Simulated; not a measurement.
# RhS2O8Na2, a composed functional: a self-consistent calculation at fixed positions

Program: an electronic-structure code (development build), plane waves with its own PAW datasets. The cell is a known structure type with other elements put in, then strained and with its atoms displaced. It was generated, and needn't be a real material.

## Input

Lengths are in Å, energies in eV and positions fractional. Keys for the starting density, mixing and convergence are left out.

```yaml
crystal:
  lattice:
    - [5.049081, -0.113149, 0.046683]
    - [1.884569, 5.307643, 0.266042]
    - [0.515254, 2.114355, 7.232231]
  atoms:
    - { symbol: Rh, position: [0.502021, 0.00192, 0.498117], spin: 1.0 }
    - { symbol: S, position: [0.124435, 0.679292, 0.718145] }
    - { symbol: S, position: [0.884965, 0.313897, 0.280259] }
    - { symbol: O, position: [0.26683, 0.782874, 0.506658] }
    - { symbol: O, position: [0.742023, 0.212217, 0.500994] }
    - { symbol: O, position: [0.101583, 0.860395, 0.851729] }
    - { symbol: O, position: [0.902323, 0.134459, 0.149696] }
    - { symbol: O, position: [0.282906, 0.403901, 0.814844] }
    - { symbol: O, position: [0.713859, 0.594238, 0.18372] }
    - { symbol: O, position: [0.206046, 0.310899, 0.34051] }
    - { symbol: O, position: [0.790396, 0.691027, 0.653654] }
    - { symbol: Na, position: [0.808101, 0.26914, 0.809296] }
    - { symbol: Na, position: [0.203002, 0.735315, 0.18563] }
kpoints:
  mp_grid: { grid: [4, 4, 3], shift: [0.5, 0.0, 0.0] }
magnetization:
  spin_polarized: true
scf:
  occupations: { method: methfessel_paxton, width: 0.0108 }
hamiltonian:
  pseudopotentials: { kind: paw }
  xc:
    exchange: { pbe: { weight: 1.0, kappa: 0.853, mu: 0.2512 } }
    correlation: pbesol
basis:
  ecutwfc: 420
```

## Result

- Free energy: -15808.2052 eV per cell, -1216.0158 eV per atom (its zero depends on the PAW datasets)
- Energy extrapolated to zero smearing: -15808.2052 eV per cell
- Valence electrons: 95
- k-points at the start of the run: 24
- Spin: collinear
- Total spin moment of the cell: about 1.0 μB

Electrons near each atom are the smooth valence density's integral over a sphere (radii in Å: Rh 1.40, S 1.32, O 0.95, Na 1.40). The spheres may overlap, only waves up to 11 Å⁻¹ are summed, and the values aren't ionic charges. The spin moments are the program's own, from other spheres that don't overlap.

| Atom | Electrons | Spin moment, μB |
|---|---|---|
| Rh 1 | 16.60 | 0.59 |
| S 2 | 7.76 | 0.00 |
| S 3 | 7.64 | 0.00 |
| O 4 | 5.72 | 0.01 |
| O 5 | 5.68 | 0.01 |
| O 6 | 5.69 | 0.01 |
| O 7 | 5.71 | 0.01 |
| O 8 | 5.89 | 0.00 |
| O 9 | 5.84 | 0.00 |
| O 10 | 5.71 | 0.05 |
| O 11 | 5.67 | 0.06 |
| Na 12 | 8.34 | 0.00 |
| Na 13 | 8.34 | 0.00 |

Long-wave Fourier components of the smooth valence density, as its integral over the cell times exp(-iG·r), in electrons:

| h k l | d, Å | Re | Im |
|---|---|---|---|
| 0 0 1 | 7.121 | -17.4 | 0.06 |
| 0 1 0 | 5.061 | 5.61 | -0.07 |
| 0 1 1 | 4.960 | -16.0 | -0.17 |
| 1 0 0 | 4.793 | 5.27 | -0.22 |
| 1 1 0 | 4.182 | 8.53 | -0.55 |
| 1 1 1 | 4.051 | 7.67 | -0.20 |
| 1 0 -1 | 4.046 | 19.4 | -1.00 |
| 1 0 1 | 3.910 | 14.4 | -0.26 |
| 0 1 -1 | 3.606 | -11.0 | 0.67 |
| 0 0 2 | 3.560 | -7.13 | -0.73 |
| 0 1 2 | 3.499 | 39.1 | 0.76 |
| 1 1 -1 | 3.282 | 24.0 | -0.45 |
| 1 1 2 | 3.099 | -12.8 | -0.40 |
| 1 -1 -1 | 3.051 | 9.55 | 0.00 |

This state isn't known to be the ground state.
